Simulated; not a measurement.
# Ru2Cd6, r2SCAN: a self-consistent calculation at fixed positions

Program: an electronic-structure code (development build), plane waves with its own PAW datasets. The cell is a known structure type with other elements put in, at an estimated volume. It was generated, and needn't be a real material.

## Input

Lengths are in Å, energies in eV and positions fractional. Keys for the starting density, mixing and convergence are left out.

```yaml
crystal:
  lattice:
    - [3.066562, 5.31144, 0.0]
    - [-3.066562, 5.31144, 0.0]
    - [0.0, 0.0, 4.702061]
  atoms:
    - { symbol: Ru, position: [0.3333, 0.3334, 0.25] }
    - { symbol: Ru, position: [0.6666, 0.6667, 0.75] }
    - { symbol: Cd, position: [0.833, 0.833, 0.25] }
    - { symbol: Cd, position: [0.167, 0.666, 0.75] }
    - { symbol: Cd, position: [0.334, 0.833, 0.25] }
    - { symbol: Cd, position: [0.167, 0.167, 0.75] }
    - { symbol: Cd, position: [0.833, 0.334, 0.25] }
    - { symbol: Cd, position: [0.666, 0.167, 0.75] }
kpoints:
  mp_grid: { grid: [4, 4, 4], shift: [0.0, 0.0, 0.5] }
magnetization:
  spin_polarized: false
scf:
  occupations: { method: fermi_dirac }
  lower_state_search: "off"
hamiltonian:
  pseudopotentials: { kind: paw }
  xc: r2scan
basis:
  ecutwfc: 500
```

## Result

- Free energy: -61388.8006 eV per cell, -7673.6001 eV per atom (its zero depends on the PAW datasets)
- Energy extrapolated to zero smearing: -61388.7064 eV per cell
- Valence electrons: 152
- k-points at the start of the run: 14
- Spin: not polarised

Electrons near each atom are the smooth valence density's integral over a sphere (radii in Å: Ru 1.40, Cd 1.40). The spheres may overlap, only waves up to 11 Å⁻¹ are summed, and the values aren't ionic charges.

| Atom | Electrons |
|---|---|
| Ru 1 | 14.88 |
| Ru 2 | 14.88 |
| Cd 3 | 18.81 |
| Cd 4 | 18.81 |
| Cd 5 | 18.81 |
| Cd 6 | 18.81 |
| Cd 7 | 18.81 |
| Cd 8 | 18.81 |

Long-wave Fourier components of the smooth valence density, as its integral over the cell times exp(-iG·r), in electrons:

| h k l | d, Å | Re | Im |
|---|---|---|---|
| 0 1 0 | 5.311 | 3.50 | 0.00 |
| 1 0 0 | 5.311 | 3.50 | 0.00 |
| 1 1 0 | 5.311 | 3.51 | 0.00 |
| 0 1 1 | 3.521 | 6.67 | 0.01 |
| 0 1 -1 | 3.521 | -6.67 | -0.01 |
| 1 0 1 | 3.521 | 6.67 | -0.01 |
| 1 0 -1 | 3.521 | -6.67 | 0.01 |
| 1 1 1 | 3.521 | -6.66 | 0.00 |
| 1 1 -1 | 3.521 | 6.66 | 0.00 |
| 1 -1 0 | 3.067 | -7.65 | 0.01 |
| 1 2 0 | 3.067 | -7.65 | -0.01 |
| 2 1 0 | 3.067 | -7.65 | 0.01 |
| 0 2 0 | 2.656 | -45.5 | 0.01 |
| 2 0 0 | 2.656 | -45.5 | -0.01 |

This state isn't known to be the ground state.
